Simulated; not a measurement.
# Co2SmB2, PBE +U: a self-consistent calculation at fixed positions

Program: an electronic-structure code (development build), plane waves with its own PAW datasets. The cell matches entry 1511006 of the Crystallography Open Database, at 0.975 times its volume per atom.

## Input

Lengths are in Å, energies in eV and positions fractional. Keys for the starting density, mixing and convergence are left out.

```yaml
crystal:
  lattice:
    - [-1.76661511, 1.76661511, 4.77476945]
    - [1.76661511, -1.76661511, 4.77476945]
    - [1.76661511, 1.76661511, -4.77476945]
  atoms:
    - { symbol: Co, position: [0.75, 0.25, 0.5], spin: 3.0 }
    - { symbol: Co, position: [0.25, 0.75, 0.5], spin: -3.0 }
    - { symbol: Sm, position: [0.0, 0.0, 0.0], spin: 5.0 }
    - { symbol: B, position: [0.375, 0.375, 0.0] }
    - { symbol: B, position: [0.625, 0.625, 0.0] }
kpoints:
  mp_grid: { grid: [5, 5, 7], shift: [0.5, 0.5, 0.5] }
magnetization:
  spin_polarized: true
scf:
  occupations: { method: fermi_dirac }
hamiltonian:
  pseudopotentials: { kind: paw }
  xc: pbe
  hubbard:
    projectors: all-electron-ortho-atomic
    sites:
      - { species: Co, l: d, u_eff: 2.89 }
      - { species: Sm, l: f, u_eff: 5.24 }
basis:
  ecutwfc: 420
```

## Result

- Free energy: -18804.3022 eV per cell, -3760.8604 eV per atom (its zero depends on the PAW datasets)
- Energy extrapolated to zero smearing: -18804.2569 eV per cell
- Valence electrons: 56
- k-points at the start of the run: 88 (the crystal's symmetry wasn't imposed)
- Spin: collinear
- Total spin moment of the cell: about 5.0 μB

Electrons near each atom are the smooth valence density's integral over a sphere (radii in Å: Co 1.39, Sm 1.40, B 1.15). The spheres may overlap, only waves up to 11 Å⁻¹ are summed, and the values aren't ionic charges. The spin moments are the program's own, from other spheres that don't overlap.

| Atom | Electrons | Spin moment, μB |
|---|---|---|
| Co 1 | 17.29 | -0.12 |
| Co 2 | 17.29 | -0.12 |
| Sm 3 | 13.71 | 5.05 |
| B 4 | 2.82 | 0.01 |
| B 5 | 2.82 | 0.01 |

Long-wave Fourier components of the smooth valence density, as its integral over the cell times exp(-iG·r), in electrons:

| h k l | d, Å | Re | Im |
|---|---|---|---|
| 1 1 -1 | 4.775 | -17.9 | 0.00 |
| 0 1 0 | 3.314 | 7.21 | 0.00 |
| 0 1 -1 | 3.314 | 7.21 | 0.00 |
| 1 0 0 | 3.314 | 7.21 | 0.00 |
| 1 0 -1 | 3.314 | 7.21 | 0.00 |
| 1 -1 0 | 2.498 | -13.8 | 0.00 |
| 0 0 1 | 2.498 | -13.8 | 0.00 |
| 2 2 -2 | 2.387 | 26.7 | 0.00 |
| 1 2 -2 | 2.365 | 7.69 | 0.00 |
| 1 2 -1 | 2.365 | 7.69 | 0.00 |
| 2 1 -2 | 2.365 | 7.69 | 0.00 |
| 2 1 -1 | 2.365 | 7.69 | 0.00 |
| 0 2 -1 | 2.214 | 26.7 | 0.00 |
| 1 1 -2 | 2.214 | 26.7 | 0.00 |

This state isn't known to be the ground state. An open f shell has many self-consistent states, and a run often ends in a higher one.
